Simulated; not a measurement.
# Cd4F8, PBE: a self-consistent calculation at fixed positions

Program: an electronic-structure code (development build), plane waves with its own PAW datasets. The cell is strained, with displaced atoms. It was generated, and needn't be a real material.

## Input

Lengths are in Å, energies in eV and positions fractional. Keys for the starting density, mixing and convergence are left out.

```yaml
crystal:
  lattice:
    - [-5.264976, -0.027475, 0.015889]
    - [-0.015889, 0.058826, 5.539399]
    - [2.652018, 5.509976, 2.820581]
  atoms:
    - { symbol: Cd, position: [0.001989, 0.998824, 0.996069] }
    - { symbol: Cd, position: [0.491751, 0.499895, 0.002874] }
    - { symbol: Cd, position: [0.750174, 0.747257, 0.49063] }
    - { symbol: Cd, position: [0.254534, 0.248667, 0.508504] }
    - { symbol: F, position: [0.866532, 0.145486, 0.239464] }
    - { symbol: F, position: [0.380168, 0.620016, 0.25648] }
    - { symbol: F, position: [0.633659, 0.869048, 0.746573] }
    - { symbol: F, position: [0.113057, 0.3873, 0.750727] }
    - { symbol: F, position: [0.625309, 0.371237, 0.747973] }
    - { symbol: F, position: [0.134496, 0.87042, 0.762545] }
    - { symbol: F, position: [0.858118, 0.609414, 0.247537] }
    - { symbol: F, position: [0.366267, 0.120629, 0.238434] }
kpoints:
  mp_grid: { grid: [4, 4, 4], shift: [0.0, 0.5, 0.5] }
magnetization:
  spin_polarized: false
scf:
  occupations: { method: fermi_dirac }
  lower_state_search: "off"
hamiltonian:
  pseudopotentials: { kind: paw }
  xc: pbe
basis:
  ecutwfc: 420
```

## Result

- Free energy: -39488.3628 eV per cell, -3290.6969 eV per atom (its zero depends on the PAW datasets)
- Energy extrapolated to zero smearing: -39488.3628 eV per cell
- Valence electrons: 136
- k-points at the start of the run: 32
- Spin: not polarised

Electrons near each atom are the smooth valence density's integral over a sphere (radii in Å: Cd 1.40, F 0.96). The spheres may overlap, only waves up to 11 Å⁻¹ are summed, and the values aren't ionic charges.

| Atom | Electrons |
|---|---|
| Cd 1 | 18.52 |
| Cd 2 | 18.57 |
| Cd 3 | 18.53 |
| Cd 4 | 18.48 |
| F 5 | 6.69 |
| F 6 | 6.70 |
| F 7 | 6.69 |
| F 8 | 6.70 |
| F 9 | 6.69 |
| F 10 | 6.70 |
| F 11 | 6.70 |
| F 12 | 6.70 |

Long-wave Fourier components of the smooth valence density, as its integral over the cell times exp(-iG·r), in electrons:

| h k l | d, Å | Re | Im |
|---|---|---|---|
| 0 0 1 | 5.466 | 1.13 | 0.03 |
| 0 1 1 | 4.984 | 1.45 | 0.91 |
| 0 1 0 | 4.898 | -1.77 | -0.38 |
| 1 0 -1 | 4.763 | -0.88 | -3.02 |
| 1 0 0 | 4.724 | -0.78 | -0.10 |
| 1 1 0 | 3.827 | 0.12 | -1.35 |
| 1 -1 -1 | 3.804 | -0.07 | 0.97 |
| 1 -1 -2 | 3.155 | 56.5 | -0.59 |
| 1 1 1 | 3.146 | 53.4 | 0.54 |
| 1 1 -1 | 3.124 | 57.3 | 0.47 |
| 1 -1 0 | 3.090 | 53.4 | -0.49 |
| 0 1 2 | 3.074 | -3.60 | 0.87 |
| 0 1 -1 | 3.014 | 0.78 | -1.35 |
| 1 0 -2 | 3.011 | 1.66 | -3.42 |

This state isn't known to be the ground state.
